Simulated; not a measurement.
# Gd4, a composed functional: a self-consistent calculation at fixed positions

Program: an electronic-structure code (development build), plane waves with its own PAW datasets. The cell is a known structure type with other elements put in, at an estimated volume. It was generated, and needn't be a real material.

## Input

Lengths are in Å, energies in eV and positions fractional. Keys for the starting density, mixing and convergence are left out.

```yaml
crystal:
  lattice:
    - [1.82975107, 3.16921767, 0.0]
    - [-1.82975107, 3.16921767, 0.0]
    - [0.0, 0.0, 11.80436941]
  atoms:
    - { symbol: Gd, position: [0.0, 0.0, 0.0], spin: 7.0 }
    - { symbol: Gd, position: [0.0, 0.0, 0.5], spin: 7.0 }
    - { symbol: Gd, position: [0.33333, 0.33334, 0.75], spin: 7.0 }
    - { symbol: Gd, position: [0.66666, 0.66667, 0.25], spin: 7.0 }
kpoints:
  mp_grid: { grid: [3, 3, 1], shift: [0, 0, 0] }
magnetization:
  spin_polarized: true
scf:
  occupations: { method: fermi_dirac }
  lower_state_search: full
hamiltonian:
  pseudopotentials: { kind: paw }
  xc:
    exchange: hjs_pbesol
    correlation: pbesol
    exx: { coeff: 0.335, omega: 0.184 }
basis:
  ecutwfc: 420
```

## Result

The hybrid ran on the mesh above. Its free energy and density were then corrected to a 6×6×2 mesh, by adding the change that a PBEsol run showed between the two meshes.

- Free energy: -37073.5451 eV per cell, -9268.3863 eV per atom (its zero depends on the PAW datasets)
- Valence electrons: 72
- Spin: collinear
- Total spin moment of the cell: about 0.0 μB

Electrons near each atom are the smooth valence density's integral over a sphere (radii in Å: Gd 1.40). The spheres may overlap, only waves up to 11 Å⁻¹ are summed, and the values aren't ionic charges. The spin moments are the program's own, from other spheres that don't overlap.

| Atom | Electrons | Spin moment, μB |
|---|---|---|
| Gd 1 | 15.63 | 7.72 |
| Gd 2 | 15.63 | -7.72 |
| Gd 3 | 15.63 | -7.71 |
| Gd 4 | 15.63 | 7.71 |

Long-wave Fourier components of the smooth valence density, as its integral over the cell times exp(-iG·r), in electrons:

| h k l | d, Å | Re | Im |
|---|---|---|---|
| 0 0 2 | 5.902 | 0.02 | 0.04 |
| 0 1 0 | 3.169 | 10.7 | 0.00 |
| 1 0 0 | 3.169 | 10.7 | 0.00 |
| 1 1 0 | 3.169 | 10.7 | 0.00 |
| 0 1 1 | 3.061 | 18.1 | 0.05 |
| 0 1 -1 | 3.061 | -18.1 | 0.05 |
| 1 0 1 | 3.061 | 18.1 | 0.05 |
| 1 0 -1 | 3.061 | -18.1 | 0.05 |
| 1 1 1 | 3.061 | -18.1 | -0.05 |
| 1 1 -1 | 3.061 | 18.1 | -0.05 |
| 0 0 4 | 2.951 | 40.5 | 0.01 |
| 0 1 2 | 2.792 | 29.0 | -0.03 |
| 0 1 -2 | 2.792 | 29.0 | 0.03 |
| 1 0 2 | 2.792 | 29.0 | -0.03 |

This state isn't known to be the ground state.
